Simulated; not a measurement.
# MnBa2TeO6, r2SCAN: a self-consistent calculation at fixed positions

Program: an electronic-structure code (development build), plane waves with its own PAW datasets. The cell is strained, with displaced atoms. It was generated, and needn't be a real material.

## Input

Lengths are in Å, energies in eV and positions fractional. Keys for the starting density, mixing and convergence are left out.

```yaml
crystal:
  lattice:
    - [2.884128, 1.714825, 4.683272]
    - [-2.988253, 1.687734, 4.756637]
    - [-0.075523, -3.256514, 4.6683]
  atoms:
    - { symbol: Mn, position: [0.99873, 0.017126, 0.001848] }
    - { symbol: Ba, position: [0.236997, 0.250114, 0.250193] }
    - { symbol: Ba, position: [0.72372, 0.718058, 0.772311] }
    - { symbol: Te, position: [0.542777, 0.516329, 0.473797] }
    - { symbol: O, position: [0.743803, 0.702644, 0.27023] }
    - { symbol: O, position: [0.265239, 0.73668, 0.721736] }
    - { symbol: O, position: [0.747186, 0.231983, 0.750538] }
    - { symbol: O, position: [0.683283, 0.271229, 0.264249] }
    - { symbol: O, position: [0.279292, 0.283981, 0.732307] }
    - { symbol: O, position: [0.288391, 0.761907, 0.2337] }
kpoints:
  mp_grid: { grid: [4, 4, 4], shift: [0.5, 0.0, 0.5] }
magnetization:
  spin_polarized: false
scf:
  occupations: { method: fermi_dirac }
  lower_state_search: "off"
hamiltonian:
  pseudopotentials: { kind: paw }
  xc: r2scan
basis:
  ecutwfc: 500
```

## Result

- Free energy: -26239.5790 eV per cell, -2623.9579 eV per atom (its zero depends on the PAW datasets)
- Energy extrapolated to zero smearing: -26239.4643 eV per cell
- Valence electrons: 87
- k-points at the start of the run: 32
- Spin: not polarised

Electrons near each atom are the smooth valence density's integral over a sphere (radii in Å: Mn 1.40, Ba 1.40, Te 1.40, O 0.95). The spheres may overlap, only waves up to 11 Å⁻¹ are summed, and the values aren't ionic charges.

| Atom | Electrons |
|---|---|
| Mn 1 | 14.24 |
| Ba 2 | 7.41 |
| Ba 3 | 7.42 |
| Te 4 | 16.04 |
| O 5 | 6.13 |
| O 6 | 5.74 |
| O 7 | 5.76 |
| O 8 | 5.76 |
| O 9 | 5.70 |
| O 10 | 5.76 |

Long-wave Fourier components of the smooth valence density, as the integral over the cell of the density times exp(-iG·r), in electrons:

| h k l | d, Å | Re | Im |
|---|---|---|---|
| 0 1 0 | 4.787 | -3.76 | -0.37 |
| 1 0 0 | 4.757 | -5.03 | 2.87 |
| 1 1 1 | 4.701 | -2.86 | 1.30 |
| 0 0 1 | 4.646 | -0.69 | -2.09 |
| 0 1 1 | 4.140 | 23.1 | -0.19 |
| 1 1 0 | 4.096 | 22.7 | -6.87 |
| 1 0 1 | 4.034 | 22.6 | 0.17 |
| 1 -1 0 | 2.935 | 17.2 | -1.52 |
| 1 2 1 | 2.932 | 16.7 | -5.00 |
| 1 0 -1 | 2.892 | 16.2 | -4.10 |
| 2 1 1 | 2.880 | 15.4 | 1.71 |
| 0 1 -1 | 2.868 | 16.4 | -3.02 |
| 1 1 2 | 2.845 | 16.3 | -3.52 |
| 0 2 1 | 2.519 | 2.57 | -1.78 |

This state isn't known to be the ground state. Spin polarisation was switched off, and a magnetic state may lie much lower.
